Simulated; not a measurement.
# BaKHSn, r2SCAN: a self-consistent calculation at fixed positions

Program: an electronic-structure code (development build), plane waves with its own PAW datasets. The cell is a known structure type with other elements put in, then strained and with its atoms displaced. It was generated, and needn't be a real material.

## Input

Lengths are in Å, energies in eV and positions fractional. Keys for the starting density, mixing and convergence are left out.

```yaml
crystal:
  lattice:
    - [4.805053, 0.101994, 0.009978]
    - [-2.314197, 4.159447, 0.016168]
    - [0.011595, 0.02839, 5.935431]
  atoms:
    - { symbol: Ba, position: [0.998516, 0.990379, 0.003519] }
    - { symbol: K, position: [0.67517, 0.335283, 0.555992] }
    - { symbol: H, position: [0.659506, 0.329177, 0.883203] }
    - { symbol: Sn, position: [0.323296, 0.666145, 0.438207] }
kpoints:
  mp_grid: { grid: [4, 4, 3], shift: [0.5, 0.0, 0.0] }
magnetization:
  spin_polarized: false
scf:
  occupations: { method: gaussian, width: 0.0215 }
  lower_state_search: "off"
hamiltonian:
  pseudopotentials: { kind: paw }
  xc: r2scan
basis:
  ecutwfc: 500
```

## Result

- Free energy: -13560.6243 eV per cell, -3390.1561 eV per atom (its zero depends on the PAW datasets)
- Energy extrapolated to zero smearing: -13560.6241 eV per cell
- Valence electrons: 34
- k-points at the start of the run: 24
- Spin: not polarised

Electrons near each atom are the smooth valence density's integral over a sphere (radii in Å: Ba 1.40, K 1.40, H 0.66, Sn 1.40). The spheres may overlap, only waves up to 11 Å⁻¹ are summed, and the values aren't ionic charges.

| Atom | Electrons |
|---|---|
| Ba 1 | 7.31 |
| K 2 | 8.09 |
| H 3 | 0.66 |
| Sn 4 | 12.25 |

Long-wave Fourier components of the smooth valence density, as its integral over the cell times exp(-iG·r), in electrons:

| h k l | d, Å | Re | Im |
|---|---|---|---|
| 0 0 1 | 5.935 | -10.1 | -1.42 |
| 1 0 0 | 4.248 | -2.63 | -2.83 |
| 0 1 0 | 4.207 | -3.56 | 2.97 |
| 1 -1 0 | 4.097 | -4.23 | 2.12 |
| 1 0 1 | 3.468 | 4.69 | 3.72 |
| 0 1 1 | 3.448 | 15.9 | -2.77 |
| 1 0 -1 | 3.441 | 15.3 | 3.29 |
| 0 1 -1 | 3.417 | 5.57 | -3.40 |
| 1 -1 -1 | 3.374 | 6.14 | -3.76 |
| 1 -1 1 | 3.369 | 16.0 | -2.90 |
| 0 0 2 | 2.968 | 12.9 | 2.97 |
| 1 1 0 | 2.468 | 13.8 | 0.37 |
| 1 0 2 | 2.442 | 4.48 | -2.52 |
| 0 1 2 | 2.436 | -7.33 | 0.01 |

This state isn't known to be the ground state.
